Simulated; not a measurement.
# Cs2Cu2S8Se, a composed functional: a self-consistent calculation at fixed positions

Program: an electronic-structure code (development build), plane waves with its own PAW datasets. The cell is a crystal's, with a point defect. It was generated, and needn't be a real material.

## Input

Lengths are in Å, energies in eV and positions fractional. Keys for the starting density, mixing and convergence are left out.

```yaml
crystal:
  lattice:
    - [5.622873, 0.080663, 0.077577]
    - [-2.504842, 7.03157, -0.077529]
    - [-1.068303, -3.145555, 8.605133]
  atoms:
    - { symbol: Cs, position: [0.375572, 0.654673, 0.258702] }
    - { symbol: Cs, position: [0.633216, 0.344508, 0.746952] }
    - { symbol: Cu, position: [0.262254, 0.006535, 0.006769] }
    - { symbol: Cu, position: [0.749751, 0.001646, 0.990858] }
    - { symbol: S, position: [0.023061, 0.080693, 0.818615] }
    - { symbol: S, position: [0.988764, 0.91821, 0.181274] }
    - { symbol: S, position: [0.68102, 0.287009, 0.13] }
    - { symbol: S, position: [0.322979, 0.705348, 0.855417] }
    - { symbol: S, position: [0.101724, 0.195321, 0.376737] }
    - { symbol: S, position: [0.922087, 0.800455, 0.625694] }
    - { symbol: S, position: [0.731608, 0.235811, 0.353614] }
    - { symbol: S, position: [0.252414, 0.757914, 0.646956] }
    - { symbol: Se, position: [0.833992, 0.022627, 0.567468] }
kpoints:
  mp_grid: { grid: [4, 3, 2], shift: [0.5, 0.0, 0.5] }
magnetization:
  spin_polarized: false
scf:
  occupations: { method: fermi_dirac }
  lower_state_search: "off"
hamiltonian:
  pseudopotentials: { kind: paw }
  xc: { exchange: rpw86, correlation: pbe }
basis:
  ecutwfc: 420
```

## Result

- Free energy: -37591.8884 eV per cell, -2891.6837 eV per atom (its zero depends on the PAW datasets)
- Energy extrapolated to zero smearing: -37591.8111 eV per cell
- Valence electrons: 120
- k-points at the start of the run: 12
- Spin: not polarised

Electrons near each atom are the smooth valence density's integral over a sphere (radii in Å: Cs 1.40, Cu 1.40, S 1.32, Se 1.40). The spheres may overlap, only waves up to 11 Å⁻¹ are summed, and the values aren't ionic charges.

| Atom | Electrons |
|---|---|
| Cs 1 | 6.66 |
| Cs 2 | 6.68 |
| Cu 3 | 18.48 |
| Cu 4 | 18.51 |
| S 5 | 5.50 |
| S 6 | 5.34 |
| S 7 | 5.32 |
| S 8 | 5.40 |
| S 9 | 5.34 |
| S 10 | 5.91 |
| S 11 | 5.29 |
| S 12 | 5.63 |
| Se 13 | 15.40 |

Long-wave Fourier components of the smooth valence density, as its integral over the cell times exp(-iG·r), in electrons:

| h k l | d, Å | Re | Im |
|---|---|---|---|
| 0 0 1 | 8.600 | 19.6 | 6.87 |
| 0 1 0 | 6.627 | 52.5 | -2.95 |
| 0 1 -1 | 6.441 | 27.4 | -5.29 |
| 1 0 0 | 5.190 | 9.49 | 11.3 |
| 1 -1 0 | 5.112 | 1.18 | 11.9 |
| 1 0 -1 | 4.960 | -6.78 | -13.4 |
| 0 1 1 | 4.542 | 16.2 | 5.65 |
| 1 -1 1 | 4.490 | -5.61 | -9.52 |
| 0 1 -2 | 4.365 | 34.4 | 6.48 |
| 1 -1 -1 | 4.304 | -5.46 | -12.2 |
| 0 0 2 | 4.300 | 22.8 | -9.05 |
| 1 0 1 | 4.061 | -13.9 | -6.22 |
| 1 0 -2 | 3.747 | -4.24 | 13.0 |
| 1 1 -1 | 3.705 | 1.14 | -12.5 |

This state isn't known to be the ground state.
